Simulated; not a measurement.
# V2W2O8, PBE +U: a self-consistent calculation at fixed positions

Program: an electronic-structure code (development build), plane waves with its own PAW datasets. The cell is a known structure type with other elements put in, at an estimated volume. It was generated, and needn't be a real material.

## Input

Lengths are in Å, energies in eV and positions fractional. Keys for the starting density, mixing and convergence are left out.

```yaml
crystal:
  lattice:
    - [0.0, 4.93482175, 0.0]
    - [4.93482175, 0.0, 0.0]
    - [2.46741087, 2.46741087, -5.34183216]
  atoms:
    - { symbol: V, position: [0.375, 0.125, 0.75] }
    - { symbol: V, position: [0.625, 0.875, 0.25] }
    - { symbol: W, position: [0.875, 0.625, 0.75] }
    - { symbol: W, position: [0.125, 0.375, 0.25] }
    - { symbol: O, position: [0.9405, 0.2624, 0.9284] }
    - { symbol: O, position: [0.7624, 0.1311, 0.4284] }
    - { symbol: O, position: [0.6311, 0.8092, 0.9284] }
    - { symbol: O, position: [0.3092, 0.4405, 0.4284] }
    - { symbol: O, position: [0.0595, 0.7376, 0.0716] }
    - { symbol: O, position: [0.2376, 0.8689, 0.5716] }
    - { symbol: O, position: [0.3689, 0.1908, 0.0716] }
    - { symbol: O, position: [0.6908, 0.5595, 0.5716] }
kpoints:
  mp_grid: { grid: [4, 4, 4], shift: [0.0, 0.0, 0.0] }
magnetization:
  spin_polarized: true
scf:
  occupations: { method: cold, width: 0.2459 }
hamiltonian:
  pseudopotentials: { kind: paw }
  xc: pbe
  hubbard:
    projectors: all-electron-ortho-atomic
    sites:
      - { species: V, l: d, u_eff: 2.96 }
      - { species: W, l: d, u_eff: 2.71 }
basis:
  ecutwfc: 420
```

## Result

- Free energy: -31126.9715 eV per cell, -2593.9143 eV per atom (its zero depends on the PAW datasets)
- Energy extrapolated to zero smearing: -31126.9763 eV per cell
- Valence electrons: 102
- k-points at the start of the run: 36 (the crystal's symmetry wasn't imposed)
- Spin: collinear
- Total spin moment of the cell: about 6.0 μB

Electrons near each atom are the smooth valence density's integral over a sphere (radii in Å: V 1.40, W 1.40, O 0.95). The spheres may overlap, only waves up to 11 Å⁻¹ are summed, and the values aren't ionic charges. The spin moments are the program's own, from other spheres that don't overlap.

| Atom | Electrons | Spin moment, μB |
|---|---|---|
| V 1 | 12.01 | 2.14 |
| V 2 | 12.01 | 2.14 |
| W 3 | 13.70 | 0.19 |
| W 4 | 13.70 | 0.19 |
| O 5 | 5.80 | -0.03 |
| O 6 | 5.80 | -0.02 |
| O 7 | 5.81 | -0.01 |
| O 8 | 5.80 | -0.03 |
| O 9 | 5.81 | -0.01 |
| O 10 | 5.80 | -0.03 |
| O 11 | 5.80 | -0.03 |
| O 12 | 5.80 | -0.02 |

Long-wave Fourier components of the smooth valence density, as its integral over the cell times exp(-iG·r), in electrons:

| h k l | d, Å | Re | Im |
|---|---|---|---|
| 0 1 0 | 4.480 | 0.84 | 0.00 |
| 1 0 0 | 4.480 | -0.85 | -0.01 |
| 0 1 1 | 4.480 | 0.84 | 0.00 |
| 1 0 1 | 4.480 | 0.85 | 0.01 |
| 1 1 0 | 2.921 | -28.9 | 0.02 |
| 1 -1 1 | 2.921 | 28.9 | 0.00 |
| 1 -1 -1 | 2.921 | -28.9 | 0.00 |
| 1 1 2 | 2.921 | 28.9 | -0.02 |
| 0 1 -1 | 2.888 | 6.43 | -0.01 |
| 1 0 -1 | 2.888 | 6.44 | 0.04 |
| 0 1 2 | 2.888 | 6.43 | -0.01 |
| 1 0 2 | 2.888 | -6.44 | -0.04 |
| 0 0 2 | 2.671 | -7.36 | 0.00 |
| 0 2 1 | 2.467 | 5.18 | 0.01 |

This state isn't known to be the ground state.
